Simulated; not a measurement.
# Ge8Eu4Y4, PBE +U: a self-consistent calculation at fixed positions

Program: an electronic-structure code (development build), plane waves with its own PAW datasets. The cell is a known structure type with other elements put in, at an estimated volume. It was generated, and needn't be a real material.

## Input

Lengths are in Å, energies in eV and positions fractional. Keys for the starting density, mixing and convergence are left out.

```yaml
crystal:
  lattice:
    - [8.456698, 0.0, 0.0]
    - [0.0, 4.161573, 0.0]
    - [0.0, 0.0, 11.53247]
  atoms:
    - { symbol: Ge, position: [0.22444, 0.25, 0.06658] }
    - { symbol: Ge, position: [0.27556, 0.75, 0.56658] }
    - { symbol: Ge, position: [0.72444, 0.25, 0.43342] }
    - { symbol: Ge, position: [0.77556, 0.75, 0.93342] }
    - { symbol: Ge, position: [0.16592, 0.25, 0.67761] }
    - { symbol: Ge, position: [0.33408, 0.75, 0.17761] }
    - { symbol: Ge, position: [0.66592, 0.25, 0.82239] }
    - { symbol: Ge, position: [0.83408, 0.75, 0.32239] }
    - { symbol: Eu, position: [0.13576, 0.25, 0.36577], spin: 7.0 }
    - { symbol: Eu, position: [0.36424, 0.75, 0.86577], spin: 7.0 }
    - { symbol: Eu, position: [0.63576, 0.25, 0.13423], spin: 7.0 }
    - { symbol: Eu, position: [0.86424, 0.75, 0.63423], spin: 7.0 }
    - { symbol: "Y", position: [0.4973, 0.25, 0.613] }
    - { symbol: "Y", position: [0.0027, 0.75, 0.113] }
    - { symbol: "Y", position: [0.9973, 0.25, 0.887] }
    - { symbol: "Y", position: [0.5027, 0.75, 0.387] }
kpoints:
  mp_grid: { grid: [2, 4, 2], shift: [0.0, 0.0, 0.5] }
magnetization:
  spin_polarized: true
scf:
  occupations: { method: fermi_dirac }
hamiltonian:
  pseudopotentials: { kind: paw }
  xc: pbe
  hubbard:
    sites: [{ species: Eu, l: f, u_eff: 7.46 }]
    projectors: all-electron-ortho-atomic
basis:
  ecutwfc: 420
```

## Result

- Free energy: -84828.8715 eV per cell, -5301.8045 eV per atom (its zero depends on the PAW datasets)
- Energy extrapolated to zero smearing: -84828.7210 eV per cell
- Valence electrons: 224
- k-points at the start of the run: 6
- Spin: collinear

Electrons near each atom are the smooth valence density's integral over a sphere (radii in Å: Ge 1.40, Eu 1.40, Y 1.40). The spheres may overlap, only waves up to 11 Å⁻¹ are summed, and the values aren't ionic charges. The spin moments are the program's own, from other spheres that don't overlap.

| Atom | Electrons | Spin moment, μB |
|---|---|---|
| Ge 1 | 13.09 | 0.00 |
| Ge 2 | 13.09 | 0.00 |
| Ge 3 | 13.09 | 0.00 |
| Ge 4 | 13.09 | 0.00 |
| Ge 5 | 13.00 | -0.01 |
| Ge 6 | 13.00 | -0.01 |
| Ge 7 | 13.00 | -0.01 |
| Ge 8 | 13.00 | -0.01 |
| Eu 9 | 14.82 | 6.99 |
| Eu 10 | 14.82 | 6.99 |
| Eu 11 | 14.82 | 6.99 |
| Eu 12 | 14.82 | 6.99 |
| Y 13 | 9.00 | 0.10 |
| Y 14 | 9.00 | 0.10 |
| Y 15 | 9.00 | 0.10 |
| Y 16 | 9.00 | 0.10 |

Long-wave Fourier components of the smooth valence density, as its integral over the cell times exp(-iG·r), in electrons:

| h k l | d, Å | Re | Im |
|---|---|---|---|
| 1 0 1 | 6.820 | -1.82 | 0.00 |
| 1 0 -1 | 6.820 | -1.82 | 0.00 |
| 0 0 2 | 5.766 | 1.48 | 0.00 |
| 1 0 2 | 4.764 | -28.2 | 0.00 |
| 1 0 -2 | 4.764 | 28.2 | 0.00 |
| 2 0 0 | 4.228 | -43.4 | 0.00 |
| 2 0 1 | 3.970 | -7.10 | 0.00 |
| 2 0 -1 | 3.970 | 7.10 | 0.00 |
| 0 1 1 | 3.914 | 4.37 | 0.00 |
| 0 1 -1 | 3.914 | -4.37 | 0.00 |
| 1 1 1 | 3.552 | 0.35 | 0.00 |
| 1 1 -1 | 3.552 | 0.35 | 0.00 |
| 1 -1 1 | 3.552 | -0.35 | 0.00 |
| 1 -1 -1 | 3.552 | -0.35 | 0.00 |

This state isn't known to be the ground state.
